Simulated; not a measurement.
# GaBaTe6, PBE: a self-consistent calculation at fixed positions

Program: an electronic-structure code (development build), plane waves with its own PAW datasets. The cell is a known structure type with other elements put in, at an estimated volume. It was generated, and needn't be a real material.

## Input

Lengths are in Å, energies in eV and positions fractional. Keys for the starting density, mixing and convergence are left out.

```yaml
crystal:
  lattice:
    - [6.144219, 0.0, 0.0]
    - [-0.851925, 6.084872, 0.0]
    - [-0.851925, -0.979505, 6.005515]
  atoms:
    - { symbol: Ga, position: [0.0, 0.0, 0.0] }
    - { symbol: Ba, position: [0.5, 0.5, 0.5] }
    - { symbol: Te, position: [0.746, 0.746, 0.085] }
    - { symbol: Te, position: [0.085, 0.746, 0.746] }
    - { symbol: Te, position: [0.746, 0.085, 0.746] }
    - { symbol: Te, position: [0.254, 0.254, 0.915] }
    - { symbol: Te, position: [0.254, 0.915, 0.254] }
    - { symbol: Te, position: [0.915, 0.254, 0.254] }
kpoints:
  mp_grid: { grid: [3, 3, 3], shift: [0.5, 0.5, 0.5] }
magnetization:
  spin_polarized: false
scf:
  occupations: { method: fermi_dirac }
  lower_state_search: "off"
hamiltonian:
  pseudopotentials: { kind: paw }
  xc: pbe
basis:
  ecutwfc: 420
```

## Result

- Free energy: -51603.6060 eV per cell, -6450.4508 eV per atom (its zero depends on the PAW datasets)
- Energy extrapolated to zero smearing: -51603.5148 eV per cell
- Valence electrons: 119
- k-points at the start of the run: 6
- Spin: not polarised

Electrons near each atom are the smooth valence density's integral over a sphere (radii in Å: Ga 1.40, Ba 1.40, Te 1.40). The spheres may overlap, only waves up to 11 Å⁻¹ are summed, and the values aren't ionic charges.

| Atom | Electrons |
|---|---|
| Ga 1 | 14.45 |
| Ba 2 | 7.36 |
| Te 3 | 14.29 |
| Te 4 | 14.29 |
| Te 5 | 14.29 |
| Te 6 | 14.29 |
| Te 7 | 14.29 |
| Te 8 | 14.29 |

Long-wave Fourier components of the smooth valence density, as its integral over the cell times exp(-iG·r), in electrons:

| h k l | d, Å | Re | Im |
|---|---|---|---|
| 0 0 1 | 6.005 | 26.5 | 0.00 |
| 0 1 0 | 6.005 | 26.5 | 0.00 |
| 1 0 0 | 6.005 | 26.5 | 0.00 |
| 0 1 -1 | 4.636 | 15.4 | 0.00 |
| 1 0 -1 | 4.636 | 15.4 | 0.00 |
| 1 -1 0 | 4.636 | 15.4 | 0.00 |
| 1 0 1 | 3.941 | 14.8 | 0.00 |
| 0 1 1 | 3.941 | 14.8 | 0.00 |
| 1 1 0 | 3.941 | 14.8 | 0.00 |
| 1 -1 1 | 3.670 | 24.8 | 0.00 |
| 1 1 -1 | 3.670 | 24.8 | 0.00 |
| 1 -1 -1 | 3.670 | 24.8 | 0.00 |
| 1 1 1 | 3.016 | -44.2 | 0.00 |
| 0 0 2 | 3.003 | -16.0 | 0.00 |

This state isn't known to be the ground state.
